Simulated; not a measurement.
# O6Nd2Al2, r2SCAN: a self-consistent calculation at fixed positions

Program: an electronic-structure code (development build), plane waves with its own PAW datasets. The cell is strained, with displaced atoms. It was generated, and needn't be a real material.

## Input

Lengths are in Å, energies in eV and positions fractional. Keys for the starting density, mixing and convergence are left out.

```yaml
crystal:
  lattice:
    - [2.789439, 1.552132, 4.366901]
    - [-2.723411, 1.456501, 4.360236]
    - [-0.049806, -3.033256, 4.372333]
  atoms:
    - { symbol: O, position: [0.812627, 0.647828, 0.289611] }
    - { symbol: O, position: [0.225834, 0.765251, 0.712189] }
    - { symbol: O, position: [0.668462, 0.228321, 0.823103] }
    - { symbol: O, position: [0.210635, 0.331288, 0.723524] }
    - { symbol: O, position: [0.717763, 0.209244, 0.29995] }
    - { symbol: O, position: [0.278889, 0.758526, 0.234124] }
    - { symbol: Nd, position: [0.234027, 0.259904, 0.28256] }
    - { symbol: Nd, position: [0.703113, 0.749314, 0.815209] }
    - { symbol: Al, position: [0.967222, 0.989166, 0.031751] }
    - { symbol: Al, position: [0.531268, 0.516455, 0.475484] }
kpoints:
  mp_grid: { grid: [4, 4, 4], shift: [0.0, 0.5, 0.5] }
magnetization:
  spin_polarized: false
scf:
  occupations: { method: fermi_dirac }
  lower_state_search: standard
hamiltonian:
  pseudopotentials: { kind: paw }
  xc: r2scan
basis:
  ecutwfc: 500
```

## Result

- Free energy: -19193.8934 eV per cell, -1919.3893 eV per atom (its zero depends on the PAW datasets)
- Energy extrapolated to zero smearing: -19193.5064 eV per cell
- Valence electrons: 70
- k-points at the start of the run: 32
- Spin: not polarised

Electrons near each atom are the smooth valence density's integral over a sphere (radii in Å: O 0.95, Nd 1.40, Al 1.40). The spheres may overlap, only waves up to 11 Å⁻¹ are summed, and the values aren't ionic charges.

| Atom | Electrons |
|---|---|
| O 1 | 5.98 |
| O 2 | 5.77 |
| O 3 | 5.81 |
| O 4 | 5.74 |
| O 5 | 5.83 |
| O 6 | 5.83 |
| Nd 7 | 11.53 |
| Nd 8 | 11.50 |
| Al 9 | 3.15 |
| Al 10 | 4.81 |

Long-wave Fourier components of the smooth valence density, as its integral over the cell times exp(-iG·r), in electrons:

| h k l | d, Å | Re | Im |
|---|---|---|---|
| 1 0 0 | 4.495 | -2.35 | -0.84 |
| 1 1 1 | 4.367 | -2.54 | -0.06 |
| 0 1 0 | 4.365 | -3.61 | -0.04 |
| 0 0 1 | 4.291 | -0.42 | -1.23 |
| 0 1 1 | 3.864 | -4.60 | 3.94 |
| 1 0 1 | 3.792 | -6.31 | 2.36 |
| 1 1 0 | 3.722 | -5.57 | 1.71 |
| 1 -1 0 | 2.755 | 0.48 | 0.00 |
| 2 1 1 | 2.703 | 4.14 | 3.47 |
| 1 0 -1 | 2.692 | 0.21 | 6.21 |
| 1 2 1 | 2.670 | 4.73 | -3.98 |
| 1 1 2 | 2.660 | 2.72 | -5.71 |
| 0 1 -1 | 2.612 | 4.72 | 1.46 |
| 1 -1 -1 | 2.354 | 3.29 | -0.59 |

This state isn't known to be the ground state.
